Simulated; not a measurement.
# F10Ru4Mn2, PBE: a self-consistent calculation at fixed positions

Program: an electronic-structure code (development build), plane waves with its own PAW datasets. The cell is a known structure type with other elements put in, at an estimated volume. It was generated, and needn't be a real material.

## Input

Lengths are in Å, energies in eV and positions fractional. Keys for the starting density, mixing and convergence are left out.

```yaml
crystal:
  lattice:
    - [0.0, 5.087231, 0.0]
    - [5.14892, -2.543616, 0.0]
    - [2.876578, 0.0, -7.052354]
  atoms:
    - { symbol: F, position: [0.2098, 0.0, 0.75] }
    - { symbol: F, position: [0.7902, 0.0, 0.25] }
    - { symbol: F, position: [0.0256, 0.3544, 0.8544] }
    - { symbol: F, position: [0.6712, 0.6456, 0.6456] }
    - { symbol: F, position: [0.9744, 0.6456, 0.1456] }
    - { symbol: F, position: [0.3288, 0.3544, 0.3544] }
    - { symbol: Ru, position: [0.6477, 0.277, 0.7507] }
    - { symbol: Ru, position: [0.3707, 0.723, 0.7493] }
    - { symbol: Ru, position: [0.3523, 0.723, 0.2493] }
    - { symbol: Ru, position: [0.6293, 0.277, 0.2507] }
    - { symbol: Mn, position: [0.0, 0.0, 0.0] }
    - { symbol: Mn, position: [0.0, 0.0, 0.5] }
    - { symbol: F, position: [0.3941, 0.1732, 0.0442] }
    - { symbol: F, position: [0.2209, 0.8268, 0.4558] }
    - { symbol: F, position: [0.6059, 0.8268, 0.9558] }
    - { symbol: F, position: [0.7791, 0.1732, 0.5442] }
kpoints:
  mp_grid: { grid: [4, 4, 3], shift: [0.0, 0.0, 0.0] }
magnetization:
  spin_polarized: false
scf:
  occupations: { method: fermi_dirac, width: 0.0287 }
  lower_state_search: "off"
hamiltonian:
  pseudopotentials: { kind: paw }
  xc: pbe
basis:
  ecutwfc: 420
```

## Result

- Free energy: -39374.2976 eV per cell, -2460.8936 eV per atom (its zero depends on the PAW datasets)
- Energy extrapolated to zero smearing: -39374.2768 eV per cell
- Valence electrons: 164
- k-points at the start of the run: 17
- Spin: not polarised

Electrons near each atom are the smooth valence density's integral over a sphere (radii in Å: F 0.96, Ru 1.40, Mn 1.40). The spheres may overlap, only waves up to 11 Å⁻¹ are summed, and the values aren't ionic charges.

| Atom | Electrons |
|---|---|
| F 1 | 6.74 |
| F 2 | 6.74 |
| F 3 | 6.83 |
| F 4 | 6.83 |
| F 5 | 6.83 |
| F 6 | 6.83 |
| Ru 7 | 15.31 |
| Ru 8 | 15.31 |
| Ru 9 | 15.31 |
| Ru 10 | 15.31 |
| Mn 11 | 15.28 |
| Mn 12 | 15.28 |
| F 13 | 6.76 |
| F 14 | 6.76 |
| F 15 | 6.76 |
| F 16 | 6.76 |

Long-wave Fourier components of the smooth valence density, as its integral over the cell times exp(-iG·r), in electrons:

| h k l | d, Å | Re | Im |
|---|---|---|---|
| 0 1 0 | 4.768 | 25.6 | 0.00 |
| 1 0 0 | 4.488 | -5.42 | 0.00 |
| 1 -1 0 | 4.488 | -5.42 | 0.00 |
| 1 0 1 | 4.134 | -2.86 | 0.00 |
| 1 -1 -1 | 4.134 | 2.86 | 0.00 |
| 0 1 2 | 3.547 | 38.6 | 0.00 |
| 0 0 2 | 3.526 | -18.7 | 0.00 |
| 1 0 -1 | 3.514 | 1.61 | 0.00 |
| 1 -1 1 | 3.514 | -1.61 | 0.00 |
| 1 0 2 | 3.049 | 49.4 | 0.00 |
| 1 -1 -2 | 3.049 | 49.4 | 0.00 |
| 1 1 1 | 2.839 | 4.69 | 0.00 |
| 1 -2 -1 | 2.839 | -4.69 | 0.00 |
| 1 1 0 | 2.696 | 41.1 | 0.00 |

This state isn't known to be the ground state.
